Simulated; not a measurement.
# Sn2Rb4Pt7, PBE: a self-consistent calculation at fixed positions

Program: an electronic-structure code (development build), plane waves with its own PAW datasets. The cell is a known structure type with other elements put in, at an estimated volume. It was generated, and needn't be a real material.

## Input

Lengths are in Å, energies in eV and positions fractional. Keys for the starting density, mixing and convergence are left out.

```yaml
crystal:
  lattice:
    - [6.755421, 0.0, 0.0]
    - [-3.37771, 5.850367, 0.0]
    - [-3.37771, 1.950122, 9.631684]
  atoms:
    - { symbol: Sn, position: [0.4507, 0.5493, 0.3521] }
    - { symbol: Sn, position: [0.5493, 0.4507, 0.6479] }
    - { symbol: Rb, position: [0.8122, 0.1878, 0.4366] }
    - { symbol: Rb, position: [0.1878, 0.8122, 0.5634] }
    - { symbol: Pt, position: [0.0, 0.0, 0.0] }
    - { symbol: Pt, position: [0.7867, 0.2133, 0.7688] }
    - { symbol: Pt, position: [0.7867, 0.8046, 0.7688] }
    - { symbol: Pt, position: [0.1954, 0.2133, 0.7688] }
    - { symbol: Pt, position: [0.2133, 0.7867, 0.2312] }
    - { symbol: Pt, position: [0.8046, 0.7867, 0.2312] }
    - { symbol: Pt, position: [0.2133, 0.1954, 0.2312] }
    - { symbol: Rb, position: [0.6848, 0.3152, 0.0544] }
    - { symbol: Rb, position: [0.3152, 0.6848, 0.9456] }
kpoints:
  mp_grid: { grid: [3, 3, 2], shift: [0.0, 0.0, 0.0] }
magnetization:
  spin_polarized: false
scf:
  occupations: { method: fermi_dirac }
  lower_state_search: "off"
hamiltonian:
  pseudopotentials: { kind: paw }
  xc: pbe
basis:
  ecutwfc: 420
```

## Result

- Free energy: -112780.1075 eV per cell, -8675.3929 eV per atom (its zero depends on the PAW datasets)
- Energy extrapolated to zero smearing: -112779.9560 eV per cell
- Valence electrons: 190
- k-points at the start of the run: 8
- Spin: not polarised

Electrons near each atom are the smooth valence density's integral over a sphere (radii in Å: Sn 1.40, Rb 1.40, Pt 1.40). The spheres may overlap, only waves up to 11 Å⁻¹ are summed, and the values aren't ionic charges.

| Atom | Electrons |
|---|---|
| Sn 1 | 12.44 |
| Sn 2 | 12.44 |
| Rb 3 | 7.46 |
| Rb 4 | 7.46 |
| Pt 5 | 16.87 |
| Pt 6 | 16.86 |
| Pt 7 | 16.86 |
| Pt 8 | 16.86 |
| Pt 9 | 16.86 |
| Pt 10 | 16.86 |
| Pt 11 | 16.86 |
| Rb 12 | 7.46 |
| Rb 13 | 7.46 |

Long-wave Fourier components of the smooth valence density, as its integral over the cell times exp(-iG·r), in electrons:

| h k l | d, Å | Re | Im |
|---|---|---|---|
| 0 0 1 | 9.632 | 13.9 | 0.00 |
| 1 0 0 | 5.734 | 17.6 | 0.00 |
| 1 -1 -1 | 5.734 | 17.6 | 0.00 |
| 0 1 0 | 5.734 | 17.6 | 0.00 |
| 1 0 -1 | 5.423 | 48.6 | 0.00 |
| 1 -1 0 | 5.423 | 48.6 | 0.00 |
| 0 1 1 | 5.423 | 48.6 | 0.00 |
| 0 0 2 | 4.816 | -58.5 | 0.00 |
| 1 0 1 | 4.546 | -5.45 | 0.00 |
| 1 -1 -2 | 4.546 | -5.46 | 0.00 |
| 0 1 -1 | 4.546 | -5.45 | 0.00 |
| 1 0 -2 | 4.111 | -1.02 | 0.00 |
| 0 1 2 | 4.111 | -1.02 | 0.00 |
| 1 -1 1 | 4.111 | -1.02 | 0.00 |

This state isn't known to be the ground state.
